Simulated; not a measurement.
# Si4Pr2Cr4, r2SCAN: a self-consistent calculation at fixed positions

Program: an electronic-structure code (development build), plane waves with its own PAW datasets. The cell is a known structure type with other elements put in, at an estimated volume. It was generated, and needn't be a real material.

## Input

Lengths are in Å, energies in eV and positions fractional. Keys for the starting density, mixing and convergence are left out.

```yaml
crystal:
  lattice:
    - [4.01644167, 4.01644167, 0.0]
    - [-4.01644167, 4.01644167, 0.0]
    - [2.00822033, 2.00822033, -5.47075683]
  atoms:
    - { symbol: Si, position: [0.3861, 0.0, 0.2278] }
    - { symbol: Si, position: [0.8861, 0.5, 0.2278] }
    - { symbol: Si, position: [0.1139, 0.5, 0.7722] }
    - { symbol: Si, position: [0.6139, 0.0, 0.7722] }
    - { symbol: Pr, position: [0.0, 0.0, 0.0], spin: 2.0 }
    - { symbol: Pr, position: [0.5, 0.5, 0.0], spin: -2.0 }
    - { symbol: Cr, position: [0.0, 0.75, 0.5], spin: 3.0 }
    - { symbol: Cr, position: [0.5, 0.25, 0.5], spin: -3.0 }
    - { symbol: Cr, position: [0.0, 0.25, 0.5], spin: 3.0 }
    - { symbol: Cr, position: [0.5, 0.75, 0.5], spin: -3.0 }
kpoints:
  mp_grid: { grid: [4, 3, 4], shift: [0.0, 0.5, 0.0] }
magnetization:
  spin_polarized: true
scf:
  occupations: { method: gaussian, width: 0.0409 }
hamiltonian:
  pseudopotentials: { kind: paw }
  xc: r2scan
basis:
  ecutwfc: 500
```

## Result

- Free energy: -29989.7235 eV per cell, -2998.9723 eV per atom (its zero depends on the PAW datasets)
- Energy extrapolated to zero smearing: -29989.7226 eV per cell
- Valence electrons: 98
- k-points at the start of the run: 26 (the crystal's symmetry wasn't imposed)
- Spin: collinear
- Total spin moment of the cell: about 0.0 μB

Electrons near each atom are the smooth valence density's integral over a sphere (radii in Å: Si 1.40, Pr 1.40, Cr 1.40). The spheres may overlap, only waves up to 11 Å⁻¹ are summed, and the values aren't ionic charges. The spin moments are the program's own, from other spheres that don't overlap.

| Atom | Electrons | Spin moment, μB |
|---|---|---|
| Si 1 | 3.64 | 0.00 |
| Si 2 | 3.64 | 0.00 |
| Si 3 | 3.64 | 0.00 |
| Si 4 | 3.64 | 0.00 |
| Pr 5 | 10.45 | 2.01 |
| Pr 6 | 10.45 | -2.01 |
| Cr 7 | 13.38 | -2.94 |
| Cr 8 | 13.38 | -2.94 |
| Cr 9 | 13.38 | 2.94 |
| Cr 10 | 13.38 | 2.94 |

Long-wave Fourier components of the smooth valence density, as its integral over the cell times exp(-iG·r), in electrons:

| h k l | d, Å | Re | Im |
|---|---|---|---|
| 0 0 1 | 5.471 | -27.9 | 0.00 |
| 1 1 0 | 3.770 | 9.24 | 0.00 |
| 1 -1 0 | 3.770 | 9.24 | 0.00 |
| 1 1 1 | 3.770 | 9.24 | 0.00 |
| 1 -1 1 | 3.770 | 9.24 | 0.00 |
| 0 2 0 | 2.840 | -22.2 | 0.00 |
| 2 0 1 | 2.840 | -22.2 | 0.00 |
| 0 0 2 | 2.735 | 41.5 | 0.00 |
| 1 1 -1 | 2.700 | 11.2 | 0.00 |
| 1 -1 -1 | 2.700 | 11.2 | 0.00 |
| 1 1 2 | 2.700 | 11.2 | 0.00 |
| 1 -1 2 | 2.700 | 11.2 | 0.00 |
| 2 0 0 | 2.521 | 41.5 | 0.00 |
| 0 2 1 | 2.521 | 41.5 | 0.00 |

This state isn't known to be the ground state. An open f shell has many self-consistent states, and a run often ends in a higher one.
